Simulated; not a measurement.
# Tl16O8, LDA: a self-consistent calculation at fixed positions

Program: an electronic-structure code (development build), plane waves with its own PAW datasets. The cell is strained, with displaced atoms. It was generated, and needn't be a real material.

## Input

Lengths are in Å, energies in eV and positions fractional. Keys for the starting density, mixing and convergence are left out.

```yaml
crystal:
  lattice:
    - [3.397375, 5.959618, 0.12297]
    - [-3.593313, 6.072743, -0.034264]
    - [2.013375, 1.066279, 12.213678]
  atoms:
    - { symbol: Tl, position: [0.204782, 0.144563, 0.872879] }
    - { symbol: Tl, position: [0.215079, 0.654908, 0.869115] }
    - { symbol: Tl, position: [0.713368, 0.150106, 0.865028] }
    - { symbol: Tl, position: [0.707754, 0.635022, 0.865049] }
    - { symbol: Tl, position: [0.293409, 0.33725, 0.140741] }
    - { symbol: Tl, position: [0.28114, 0.860618, 0.12999] }
    - { symbol: Tl, position: [0.781964, 0.377441, 0.124406] }
    - { symbol: Tl, position: [0.768641, 0.861387, 0.126697] }
    - { symbol: Tl, position: [0.362655, 0.062597, 0.379506] }
    - { symbol: Tl, position: [0.372815, 0.568897, 0.36861] }
    - { symbol: Tl, position: [0.859906, 0.074659, 0.371831] }
    - { symbol: Tl, position: [0.877675, 0.567129, 0.357685] }
    - { symbol: Tl, position: [0.133131, 0.461753, 0.634269] }
    - { symbol: Tl, position: [0.125694, 0.941785, 0.633433] }
    - { symbol: Tl, position: [0.64464, 0.431227, 0.623863] }
    - { symbol: Tl, position: [0.616559, 0.93898, 0.625343] }
    - { symbol: O, position: [0.070864, 0.210774, 0.246627] }
    - { symbol: O, position: [0.081145, 0.694116, 0.261565] }
    - { symbol: O, position: [0.578077, 0.206163, 0.250509] }
    - { symbol: O, position: [0.560958, 0.709836, 0.259752] }
    - { symbol: O, position: [0.397494, 0.300948, 0.760547] }
    - { symbol: O, position: [0.427561, 0.791587, 0.75208] }
    - { symbol: O, position: [0.922195, 0.273725, 0.754683] }
    - { symbol: O, position: [0.91611, 0.785867, 0.749467] }
kpoints:
  mp_grid: { grid: [3, 3, 2], shift: [0.5, 0.5, 0.5] }
magnetization:
  spin_polarized: false
scf:
  occupations: { method: fermi_dirac, width: 0.0265 }
  lower_state_search: "off"
hamiltonian:
  pseudopotentials: { kind: paw }
  xc: lda
basis:
  ecutwfc: 420
```

## Result

- Free energy: -182779.4990 eV per cell, -7615.8125 eV per atom (its zero depends on the PAW datasets)
- Energy extrapolated to zero smearing: -182779.4990 eV per cell
- Valence electrons: 256
- k-points at the start of the run: 9
- Spin: not polarised

Electrons near each atom are the smooth valence density's integral over a sphere (radii in Å: Tl 1.40, O 0.95). The spheres may overlap, only waves up to 11 Å⁻¹ are summed, and the values aren't ionic charges.

| Atom | Electrons |
|---|---|
| Tl 1 | 11.27 |
| Tl 2 | 11.26 |
| Tl 3 | 11.28 |
| Tl 4 | 11.27 |
| Tl 5 | 11.30 |
| Tl 6 | 11.23 |
| Tl 7 | 11.23 |
| Tl 8 | 11.22 |
| Tl 9 | 11.23 |
| Tl 10 | 11.30 |
| Tl 11 | 11.24 |
| Tl 12 | 11.34 |
| Tl 13 | 11.28 |
| Tl 14 | 11.26 |
| Tl 15 | 11.22 |
| Tl 16 | 11.23 |
| O 17 | 5.53 |
| O 18 | 5.54 |
| O 19 | 5.51 |
| O 20 | 5.54 |
| O 21 | 5.51 |
| O 22 | 5.53 |
| O 23 | 5.54 |
| O 24 | 5.53 |

Long-wave Fourier components of the smooth valence density, as its integral over the cell times exp(-iG·r), in electrons:

| h k l | d, Å | Re | Im |
|---|---|---|---|
| 0 0 1 | 12.156 | -0.62 | 0.09 |
| 0 1 0 | 6.089 | -0.38 | 0.16 |
| 0 0 2 | 6.078 | -56.6 | 2.45 |
| 1 1 0 | 5.985 | 0.35 | -3.59 |
| 1 0 0 | 5.832 | -1.16 | -0.56 |
| 1 0 1 | 5.740 | 0.16 | 2.26 |
| 0 1 -1 | 5.715 | 0.55 | -2.31 |
| 1 1 1 | 5.591 | -0.61 | 0.04 |
| 0 1 1 | 5.209 | -1.09 | -0.20 |
| 1 1 -1 | 5.172 | -0.22 | -5.68 |
| 1 0 -1 | 4.881 | 0.31 | -1.27 |
| 1 0 2 | 4.723 | -0.96 | 2.38 |
| 0 1 -2 | 4.574 | 3.31 | 0.51 |
| 1 1 2 | 4.490 | 1.32 | 2.36 |

This state isn't known to be the ground state.
